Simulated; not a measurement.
# P2Rb2H4C8, a composed functional: a self-consistent calculation at fixed positions

Program: an electronic-structure code (development build), plane waves with its own PAW datasets. The cell is a known structure type with other elements put in, at an estimated volume. It was generated, and needn't be a real material.

## Input

Lengths are in Å, energies in eV and positions fractional. Keys for the starting density, mixing and convergence are left out.

```yaml
crystal:
  lattice:
    - [6.176544, 0.0, 4.563353]
    - [0.0, 6.213583, 0.0]
    - [-1.584659, 0.0, 4.563353]
  atoms:
    - { symbol: P, position: [0.2458, 0.75, 0.2883] }
    - { symbol: P, position: [0.7542, 0.25, 0.7117] }
    - { symbol: Rb, position: [0.2619, 0.25, 0.7904] }
    - { symbol: Rb, position: [0.7381, 0.75, 0.2096] }
    - { symbol: H, position: [0.413101, 0.75, 0.791759] }
    - { symbol: H, position: [0.586899, 0.25, 0.208241] }
    - { symbol: C, position: [0.3998, 0.75, 0.9987] }
    - { symbol: C, position: [0.6002, 0.25, 0.0013] }
    - { symbol: C, position: [0.3355, 0.75, 0.5204] }
    - { symbol: C, position: [0.6645, 0.25, 0.4796] }
    - { symbol: H, position: [0.0, 0.5, 0.5] }
    - { symbol: H, position: [0.0, 0.0, 0.5] }
    - { symbol: C, position: [0.1303, 0.55, 0.2878] }
    - { symbol: C, position: [0.8697, 0.05, 0.7122] }
    - { symbol: C, position: [0.8697, 0.45, 0.7122] }
    - { symbol: C, position: [0.1303, 0.95, 0.2878] }
kpoints:
  mp_grid: { grid: [3, 3, 4], shift: [0.0, 0.5, 0.5] }
magnetization:
  spin_polarized: false
scf:
  occupations: { method: fermi_dirac }
  lower_state_search: "off"
hamiltonian:
  pseudopotentials: { kind: paw }
  xc: { exchange: { rpbe: 0.31, rpw86: 0.69 }, correlation: vwn5 }
basis:
  ecutwfc: 420
```

## Result

- Free energy: -10341.6630 eV per cell, -646.3539 eV per atom (its zero depends on the PAW datasets)
- Energy extrapolated to zero smearing: -10341.4951 eV per cell
- Valence electrons: 64
- k-points at the start of the run: 12
- Spin: not polarised

Electrons near each atom are the smooth valence density's integral over a sphere (radii in Å: P 1.39, Rb 1.40, H 0.66, C 1.06). The spheres may overlap, only waves up to 11 Å⁻¹ are summed, and the values aren't ionic charges.

| Atom | Electrons |
|---|---|
| P 1 | 8.60 |
| P 2 | 8.60 |
| Rb 3 | 7.49 |
| Rb 4 | 7.49 |
| H 5 | 1.04 |
| H 6 | 1.04 |
| C 7 | 4.28 |
| C 8 | 4.28 |
| C 9 | 3.97 |
| C 10 | 3.97 |
| H 11 | 0.87 |
| H 12 | 0.87 |
| C 13 | 4.04 |
| C 14 | 4.04 |
| C 15 | 4.04 |
| C 16 | 4.04 |

Long-wave Fourier components of the smooth valence density, as the integral over the cell of the density times exp(-iG·r), in electrons:

| h k l | d, Å | Re | Im |
|---|---|---|---|
| 1 0 0 | 7.332 | -0.37 | 0.00 |
| 1 1 0 | 4.740 | 7.18 | 0.00 |
| 1 -1 0 | 4.740 | -7.18 | 0.00 |
| 0 0 1 | 4.612 | -2.34 | 0.00 |
| 1 0 1 | 4.563 | -8.03 | 0.00 |
| 0 1 1 | 3.703 | 16.4 | 0.00 |
| 0 1 -1 | 3.703 | -16.4 | 0.00 |
| 1 1 1 | 3.678 | -2.46 | 0.00 |
| 1 -1 1 | 3.678 | 2.46 | 0.00 |
| 2 0 0 | 3.666 | -14.9 | 0.00 |
| 1 0 -1 | 3.467 | -3.66 | 0.00 |
| 2 0 1 | 3.405 | -12.0 | 0.00 |
| 2 1 0 | 3.157 | -5.81 | 0.00 |
| 2 -1 0 | 3.157 | 5.81 | 0.00 |

This state isn't known to be the ground state.
